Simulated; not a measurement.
# Eu4Ge4Pt4, r2SCAN: a self-consistent calculation at fixed positions

Program: an electronic-structure code (development build), plane waves with its own PAW datasets. The cell is a slab in vacuum. It was generated, and needn't be a real material.

## Input

Lengths are in Å, energies in eV and positions fractional. Keys for the starting density, mixing and convergence are left out.

```yaml
crystal:
  lattice:
    - [6.603713, 0.0, 0.0]
    - [-0.10148, 9.342176, 0.0]
    - [0.0, 0.0, 20.73612141]
  atoms:
    - { symbol: Eu, position: [0.164771, 0.067045, 0.40991272] }
    - { symbol: Eu, position: [0.597277, 0.309476, 0.42075179] }
    - { symbol: Eu, position: [0.842886, 0.195853, 0.57802682] }
    - { symbol: Eu, position: [0.375553, 0.658039, 0.47582334] }
    - { symbol: Ge, position: [0.855227, 0.559427, 0.48653141] }
    - { symbol: Ge, position: [0.333943, 0.325847, 0.53392534] }
    - { symbol: Ge, position: [0.146987, 0.904366, 0.59008728] }
    - { symbol: Ge, position: [0.62208, 0.009182, 0.45090528] }
    - { symbol: Pt, position: [0.38249, 0.087993, 0.54252224] }
    - { symbol: Pt, position: [0.900027, 0.803221, 0.48695742] }
    - { symbol: Pt, position: [0.530597, 0.462753, 0.58634051] }
    - { symbol: Pt, position: [0.083707, 0.376486, 0.45772263] }
kpoints:
  mp_grid: { grid: [3, 2, 1], shift: [0.5, 0.5, 0.0] }
magnetization:
  spin_polarized: false
scf:
  occupations: { method: fermi_dirac, width: 0.0646 }
hamiltonian:
  pseudopotentials: { kind: paw }
  xc: r2scan
efield:
  axis: 3
  dipole_correction: true
  amplitude: 0.097
basis:
  ecutwfc: 500
```

## Result

- Free energy: -102449.3370 eV per cell, -8537.4447 eV per atom (its zero depends on the PAW datasets)
- Energy extrapolated to zero smearing: -102449.1588 eV per cell
- Valence electrons: 196
- k-points at the start of the run: 3
- Spin: not polarised

Electrons near each atom are the smooth valence density's integral over a sphere (radii in Å: Eu 1.40, Ge 1.40, Pt 1.40). The spheres may overlap, only waves up to 11 Å⁻¹ are summed, and the values aren't ionic charges.

| Atom | Electrons |
|---|---|
| Eu 1 | 14.66 |
| Eu 2 | 14.72 |
| Eu 3 | 14.59 |
| Eu 4 | 14.60 |
| Ge 5 | 13.13 |
| Ge 6 | 13.93 |
| Ge 7 | 12.65 |
| Ge 8 | 12.86 |
| Pt 9 | 17.12 |
| Pt 10 | 16.88 |
| Pt 11 | 17.11 |
| Pt 12 | 17.07 |

Long-wave Fourier components of the smooth valence density, as the integral over the cell of the density times exp(-iG·r), in electrons:

| h k l | d, Å | Re | Im |
|---|---|---|---|
| 0 0 1 | 20.736 | -180 | 1.15 |
| 0 0 2 | 10.368 | 137 | -0.77 |
| 0 1 0 | 9.342 | 2.36 | -31.5 |
| 0 1 1 | 8.518 | -0.85 | 25.0 |
| 0 1 -1 | 8.518 | -0.10 | 28.0 |
| 0 1 2 | 6.940 | -5.43 | -12.0 |
| 0 1 -2 | 6.940 | -3.43 | -14.7 |
| 0 0 3 | 6.912 | -81.0 | -2.15 |
| 1 0 0 | 6.603 | -7.65 | -11.0 |
| 1 0 1 | 6.292 | 8.13 | 5.41 |
| 1 0 -1 | 6.292 | 5.00 | 13.8 |
| 1 0 2 | 5.570 | -7.43 | 1.78 |
| 1 0 -2 | 5.570 | 0.28 | -13.9 |
| 0 1 3 | 5.556 | 15.4 | -2.70 |

This state isn't known to be the ground state. Spin polarisation was switched off, and a magnetic state may lie much lower.
